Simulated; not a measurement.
# Ge2Cu4Se8Cd2, PBE: a self-consistent calculation at fixed positions

Program: an electronic-structure code (development build), plane waves with its own PAW datasets. The cell is strained, with displaced atoms. It was generated, and needn't be a real material.

## Input

Lengths are in Å, energies in eV and positions fractional. Keys for the starting density, mixing and convergence are left out.

```yaml
crystal:
  lattice:
    - [-2.767542, 8.328746, 5.351225]
    - [5.552087, -1.5e-05, 0.008865]
    - [2.767513, 2.775144, -5.349518]
  atoms:
    - { symbol: Ge, position: [0.252763, 0.515593, 0.270303] }
    - { symbol: Ge, position: [0.733601, 0.480261, 0.748045] }
    - { symbol: Cu, position: [0.133887, 0.761505, 0.628326] }
    - { symbol: Cu, position: [0.62946, 0.750119, 0.125848] }
    - { symbol: Cu, position: [0.372163, 0.251828, 0.875922] }
    - { symbol: Cu, position: [0.865431, 0.233051, 0.364377] }
    - { symbol: Se, position: [0.194564, 0.426824, 0.932871] }
    - { symbol: Se, position: [0.682464, 0.382551, 0.413889] }
    - { symbol: Se, position: [0.294544, 0.111458, 0.572346] }
    - { symbol: Se, position: [0.782759, 0.131129, 0.034735] }
    - { symbol: Se, position: [0.418421, 0.868491, 0.142554] }
    - { symbol: Se, position: [0.935615, 0.868492, 0.67066] }
    - { symbol: Se, position: [0.088449, 0.620162, 0.339218] }
    - { symbol: Se, position: [0.559876, 0.596198, 0.844706] }
    - { symbol: Cd, position: [0.995857, 0.008014, 0.010302] }
    - { symbol: Cd, position: [0.491825, 0.980657, 0.511763] }
kpoints:
  mp_grid: { grid: [2, 4, 3], shift: [0.5, 0.0, 0.5] }
magnetization:
  spin_polarized: false
scf:
  occupations: { method: fermi_dirac }
  lower_state_search: "off"
hamiltonian:
  pseudopotentials: { kind: paw }
  xc: pbe
basis:
  ecutwfc: 420
```

## Result

- Free energy: -95354.0705 eV per cell, -5959.6294 eV per atom (its zero depends on the PAW datasets)
- Energy extrapolated to zero smearing: -95354.0686 eV per cell
- Valence electrons: 272
- k-points at the start of the run: 12
- Spin: not polarised

Electrons near each atom are the smooth valence density's integral over a sphere (radii in Å: Ge 1.40, Cu 1.40, Se 1.40, Cd 1.40). The spheres may overlap, only waves up to 11 Å⁻¹ are summed, and the values aren't ionic charges.

| Atom | Electrons |
|---|---|
| Ge 1 | 13.58 |
| Ge 2 | 13.28 |
| Cu 3 | 19.21 |
| Cu 4 | 19.05 |
| Cu 5 | 18.91 |
| Cu 6 | 18.59 |
| Se 7 | 15.28 |
| Se 8 | 15.28 |
| Se 9 | 15.40 |
| Se 10 | 15.48 |
| Se 11 | 15.37 |
| Se 12 | 15.16 |
| Se 13 | 15.43 |
| Se 14 | 15.33 |
| Cd 15 | 18.86 |
| Cd 16 | 18.96 |

Long-wave Fourier components of the smooth valence density, as its integral over the cell times exp(-iG·r), in electrons:

| h k l | d, Å | Re | Im |
|---|---|---|---|
| 1 0 0 | 9.859 | -5.20 | -4.51 |
| 0 0 1 | 6.004 | 3.83 | 2.39 |
| 1 0 -1 | 5.354 | -22.6 | 6.58 |
| 0 1 0 | 4.935 | 7.79 | 4.06 |
| 2 0 0 | 4.929 | -6.20 | -5.68 |
| 1 0 1 | 4.928 | 3.21 | 4.23 |
| 1 -1 -1 | 4.923 | 2.50 | 4.13 |
| 1 -1 0 | 4.840 | -5.37 | 1.09 |
| 0 1 1 | 4.834 | -1.50 | -0.18 |
| 1 1 0 | 4.082 | 14.6 | 2.43 |
| 2 -1 -1 | 4.072 | -5.24 | 2.58 |
| 2 0 -1 | 3.997 | 3.88 | -1.21 |
| 2 -1 0 | 3.926 | -10.3 | 9.50 |
| 1 1 1 | 3.926 | -10.9 | -3.60 |

This state isn't known to be the ground state.
